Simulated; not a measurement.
# ClLi, a composed functional: a self-consistent calculation at fixed positions

Program: an electronic-structure code (development build), plane waves with its own PAW datasets. The cell is a crystal's, with a point defect. It was generated, and needn't be a real material.

## Input

Lengths are in Å, energies in eV and positions fractional. Keys for the starting density, mixing and convergence are left out.

```yaml
crystal:
  lattice:
    - [0.02202, 2.553439, 2.618598]
    - [2.552481, 0.078966, 2.561652]
    - [2.547714, 2.491726, 0.083733]
  atoms:
    - { symbol: Cl, position: [0.059051, 0.977376, 0.928756] }
    - { symbol: Li, position: [0.490473, 0.557279, 0.507678] }
kpoints:
  mp_grid: { grid: [6, 6, 6], shift: [0.0, 0.0, 0.5] }
magnetization:
  spin_polarized: false
scf:
  occupations: { method: fermi_dirac, width: 0.0187 }
  lower_state_search: "off"
hamiltonian:
  pseudopotentials: { kind: paw }
  xc: { exchange: b88, correlation: lyp }
basis:
  ecutwfc: 420
```

## Result

- Free energy: -1293.2079 eV per cell, -646.6040 eV per atom (its zero depends on the PAW datasets)
- Energy extrapolated to zero smearing: -1293.2079 eV per cell
- Valence electrons: 10
- k-points at the start of the run: 108
- Spin: not polarised

Electrons near each atom are the smooth valence density's integral over a sphere (radii in Å: Cl 1.28, Li 1.40). The spheres may overlap, only waves up to 11 Å⁻¹ are summed, and the values aren't ionic charges.

| Atom | Electrons |
|---|---|
| Cl 1 | 6.32 |
| Li 2 | 2.94 |

Long-wave Fourier components of the smooth valence density, as its integral over the cell times exp(-iG·r), in electrons:

| h k l | d, Å | Re | Im |
|---|---|---|---|
| 1 1 1 | 2.984 | 1.75 | 1.44 |
| 1 0 0 | 2.950 | 1.43 | -1.40 |
| 0 1 0 | 2.861 | 1.62 | 1.14 |
| 0 0 1 | 2.855 | 1.19 | 1.56 |
| 1 1 0 | 2.545 | 4.25 | -1.11 |
| 0 1 1 | 2.539 | 3.75 | 0.81 |
| 1 0 1 | 2.480 | 4.21 | 0.21 |
| 2 1 1 | 1.828 | 2.32 | -0.55 |
| 1 2 1 | 1.807 | 1.91 | -0.59 |
| 1 0 -1 | 1.788 | 1.98 | -0.48 |
| 1 1 2 | 1.780 | 1.94 | -0.02 |
| 1 -1 0 | 1.768 | 1.97 | 0.16 |
| 0 1 -1 | 1.729 | 2.01 | -0.64 |
| 2 2 1 | 1.561 | -0.66 | 0.80 |

This state isn't known to be the ground state.
